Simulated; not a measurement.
# Cl6K2Pd, r2SCAN: a self-consistent calculation at fixed positions

Program: an electronic-structure code (development build), plane waves with its own PAW datasets. The cell matches entry 2107185 of the Crystallography Open Database, at 0.999 times its volume per atom.

## Input

Lengths are in Å, energies in eV and positions fractional. Keys for the starting density, mixing and convergence are left out.

```yaml
crystal:
  lattice:
    - [0.0, 4.81728528, 4.81728528]
    - [4.81728528, 0.0, 4.81728528]
    - [4.81728528, 4.81728528, 0.0]
  atoms:
    - { symbol: Cl, position: [0.76037, 0.23963, 0.23963] }
    - { symbol: Cl, position: [0.23963, 0.76037, 0.23963] }
    - { symbol: Cl, position: [0.23963, 0.76037, 0.76037] }
    - { symbol: Cl, position: [0.76037, 0.23963, 0.76037] }
    - { symbol: Cl, position: [0.23963, 0.23963, 0.76037] }
    - { symbol: Cl, position: [0.76037, 0.76037, 0.23963] }
    - { symbol: K, position: [0.25, 0.25, 0.25] }
    - { symbol: K, position: [0.75, 0.75, 0.75] }
    - { symbol: Pd, position: [0.0, 0.0, 0.0] }
kpoints:
  mp_grid: { grid: [3, 3, 3], shift: [0.0, 0.0, 0.0] }
magnetization:
  spin_polarized: false
scf:
  occupations: { method: fermi_dirac }
  lower_state_search: "off"
hamiltonian:
  pseudopotentials: { kind: paw }
  xc: r2scan
basis:
  ecutwfc: 500
```

## Result

- Free energy: -16584.3687 eV per cell, -1842.7076 eV per atom (its zero depends on the PAW datasets)
- Energy extrapolated to zero smearing: -16584.3685 eV per cell
- Valence electrons: 78
- k-points at the start of the run: 4
- Spin: not polarised

Electrons near each atom are the smooth valence density's integral over a sphere (radii in Å: Cl 1.28, K 1.40, Pd 1.40). The spheres may overlap, only waves up to 11 Å⁻¹ are summed, and the values aren't ionic charges.

| Atom | Electrons |
|---|---|
| Cl 1 | 6.22 |
| Cl 2 | 6.22 |
| Cl 3 | 6.22 |
| Cl 4 | 6.22 |
| Cl 5 | 6.22 |
| Cl 6 | 6.22 |
| K 7 | 7.80 |
| K 8 | 7.80 |
| Pd 9 | 17.56 |

Long-wave Fourier components of the smooth valence density, as its integral over the cell times exp(-iG·r), in electrons:

| h k l | d, Å | Re | Im |
|---|---|---|---|
| 0 1 0 | 5.562 | 17.7 | 0.00 |
| 1 0 0 | 5.562 | 17.7 | 0.00 |
| 1 1 1 | 5.562 | 17.7 | 0.00 |
| 0 0 1 | 5.562 | 17.7 | 0.00 |
| 0 1 1 | 4.817 | 11.9 | 0.00 |
| 1 0 1 | 4.817 | 11.9 | 0.00 |
| 1 1 0 | 4.817 | 11.9 | 0.00 |
| 1 2 1 | 3.406 | 15.4 | 0.00 |
| 2 1 1 | 3.406 | 15.4 | 0.00 |
| 0 1 -1 | 3.406 | 15.4 | 0.00 |
| 1 0 -1 | 3.406 | 15.4 | 0.00 |
| 1 1 2 | 3.406 | 15.4 | 0.00 |
| 1 -1 0 | 3.406 | 15.4 | 0.00 |
| 0 1 2 | 2.905 | 10.8 | 0.00 |

This state isn't known to be the ground state.
